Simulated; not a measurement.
# CrO2H, PBE with spin-orbit coupling: a self-consistent calculation at fixed positions

Program: an electronic-structure code (development build), plane waves with its own PAW datasets. The cell is strained, with displaced atoms. It was generated, and needn't be a real material.

## Input

Lengths are in Å, energies in eV and positions fractional. Keys for the starting density, mixing and convergence are left out.

```yaml
crystal:
  lattice:
    - [2.986707, 0.081982, -0.007233]
    - [-1.422355, 2.564684, 0.043111]
    - [-0.05822, -1.668466, 4.538944]
  atoms:
    - { symbol: Cr, position: [0.981887, 0.996868, 0.987448], spin: 3, spin_axis: [-0.01204, -0.34499, 0.93853] }
    - { symbol: O, position: [0.614852, 0.202946, 0.794808] }
    - { symbol: O, position: [0.414416, 0.783236, 0.234675] }
    - { symbol: H, position: [0.523474, 0.987439, 0.47179] }
kpoints:
  mp_grid: { grid: [7, 7, 4], shift: [0.5, 0.0, 0.5] }
magnetization:
  noncollinear: true
  spin_orbit: true
scf:
  occupations: { method: fermi_dirac, width: 0.0292 }
hamiltonian:
  pseudopotentials: { kind: paw_fr }
  xc: pbe
basis:
  ecutwfc: 420
```

## Result

- Free energy: -4529.8512 eV per cell, -1132.4628 eV per atom (its zero depends on the PAW datasets)
- Energy extrapolated to zero smearing: -4529.8512 eV per cell
- Valence electrons: 27
- k-points at the start of the run: 196
- Spin: spinor wavefunctions
- Total spin moment of the cell: about (0.0, -1.0, 2.8) μB

Electrons near each atom are the smooth valence density's integral over a sphere (radii in Å: Cr 1.40, O 0.95, H 0.66). The spheres may overlap, only waves up to 11 Å⁻¹ are summed, and the values aren't ionic charges. The spin moments are the program's own, under a smooth weight round each atom that overlaps its neighbours', so an atom can show some of a neighbour's spin and they needn't add up to the total.

| Atom | Electrons | Spin moment (x, y, z), μB |
|---|---|---|
| Cr 1 | 14.15 | -0.03, -0.90, 2.44 |
| O 2 | 5.79 | -0.01, -0.16, 0.45 |
| O 3 | 5.82 | 0.00, -0.10, 0.28 |
| H 4 | 0.82 | 0.00, -0.02, 0.06 |

Long-wave Fourier components of the smooth valence density, as the integral over the cell of the density times exp(-iG·r), in electrons:

| h k l | d, Å | Re | Im |
|---|---|---|---|
| 0 0 1 | 4.564 | 12.6 | 0.57 |
| 1 0 0 | 2.608 | 1.43 | 1.65 |
| 0 1 -1 | 2.542 | 0.75 | -1.44 |
| 1 -1 0 | 2.496 | 1.76 | 1.66 |
| 1 0 -1 | 2.464 | 11.8 | 0.17 |
| 0 1 0 | 2.457 | 10.4 | 0.27 |
| 1 -1 1 | 2.357 | 11.5 | 0.50 |
| 0 0 2 | 2.282 | 1.28 | 2.55 |
| 1 0 1 | 2.107 | 2.56 | 2.27 |
| 1 -1 -1 | 2.054 | 2.33 | 0.18 |
| 0 1 -2 | 2.042 | 3.48 | -1.88 |
| 0 1 1 | 1.915 | 11.7 | 0.26 |
| 1 0 -2 | 1.895 | 11.4 | 0.37 |
| 1 -1 2 | 1.840 | 10.4 | -0.17 |

This state isn't known to be the ground state.
